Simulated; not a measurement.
# Mo4Se8Ge, a composed functional: a self-consistent calculation at fixed positions

Program: an electronic-structure code (development build), plane waves with its own PAW datasets. The cell is a known structure type with other elements put in, at an estimated volume. It was generated, and needn't be a real material.

## Input

Lengths are in Å, energies in eV and positions fractional. Keys for the starting density, mixing and convergence are left out.

```yaml
crystal:
  lattice:
    - [0.0, 5.177948, 5.177948]
    - [5.177948, 0.0, 5.177948]
    - [5.177948, 5.177948, 0.0]
  atoms:
    - { symbol: Mo, position: [0.3974, 0.3974, 0.3974] }
    - { symbol: Mo, position: [0.8078, 0.3974, 0.3974] }
    - { symbol: Mo, position: [0.3974, 0.3974, 0.8078] }
    - { symbol: Mo, position: [0.3974, 0.8078, 0.3974] }
    - { symbol: Se, position: [0.6343, 0.6343, 0.6343] }
    - { symbol: Se, position: [0.0971, 0.6343, 0.6343] }
    - { symbol: Se, position: [0.6343, 0.6343, 0.0971] }
    - { symbol: Se, position: [0.6343, 0.0971, 0.6343] }
    - { symbol: Se, position: [0.135, 0.135, 0.135] }
    - { symbol: Se, position: [0.595, 0.135, 0.135] }
    - { symbol: Se, position: [0.135, 0.135, 0.595] }
    - { symbol: Se, position: [0.135, 0.595, 0.135] }
    - { symbol: Ge, position: [0.0, 0.0, 0.0] }
kpoints:
  mp_grid: { grid: [3, 3, 3], shift: [0.0, 0.0, 0.0] }
magnetization:
  spin_polarized: false
scf:
  occupations: { method: fermi_dirac }
  lower_state_search: "off"
hamiltonian:
  pseudopotentials: { kind: paw }
  xc: { exchange: slater, correlation: lyp }
basis:
  ecutwfc: 420
```

## Result

- Free energy: -66122.3053 eV per cell, -5086.3312 eV per atom (its zero depends on the PAW datasets)
- Energy extrapolated to zero smearing: -66122.2122 eV per cell
- Valence electrons: 198
- k-points at the start of the run: 4
- Spin: not polarised

Electrons near each atom are the smooth valence density's integral over a sphere (radii in Å: Mo 1.40, Se 1.40, Ge 1.40). The spheres may overlap, only waves up to 11 Å⁻¹ are summed, and the values aren't ionic charges.

| Atom | Electrons |
|---|---|
| Mo 1 | 12.67 |
| Mo 2 | 12.67 |
| Mo 3 | 12.67 |
| Mo 4 | 12.67 |
| Se 5 | 15.17 |
| Se 6 | 15.17 |
| Se 7 | 15.17 |
| Se 8 | 15.17 |
| Se 9 | 15.04 |
| Se 10 | 15.04 |
| Se 11 | 15.04 |
| Se 12 | 15.04 |
| Ge 13 | 13.08 |

Long-wave Fourier components of the smooth valence density, as its integral over the cell times exp(-iG·r), in electrons:

| h k l | d, Å | Re | Im |
|---|---|---|---|
| 0 0 1 | 5.979 | -12.1 | -10.5 |
| 0 1 0 | 5.979 | -12.1 | -10.5 |
| 1 0 0 | 5.979 | -12.1 | -10.5 |
| 1 1 1 | 5.979 | -12.1 | 10.5 |
| 0 1 1 | 5.178 | 11.1 | 0.00 |
| 1 0 1 | 5.178 | 11.1 | 0.00 |
| 1 1 0 | 5.178 | 11.1 | 0.00 |
| 0 1 -1 | 3.661 | 14.8 | 0.00 |
| 1 0 -1 | 3.661 | 14.8 | 0.00 |
| 1 1 2 | 3.661 | 14.8 | 0.00 |
| 1 2 1 | 3.661 | 14.8 | 0.00 |
| 1 -1 0 | 3.661 | 14.8 | 0.00 |
| 2 1 1 | 3.661 | 14.8 | 0.00 |
| 0 1 2 | 3.122 | 17.0 | -10.6 |

This state isn't known to be the ground state.
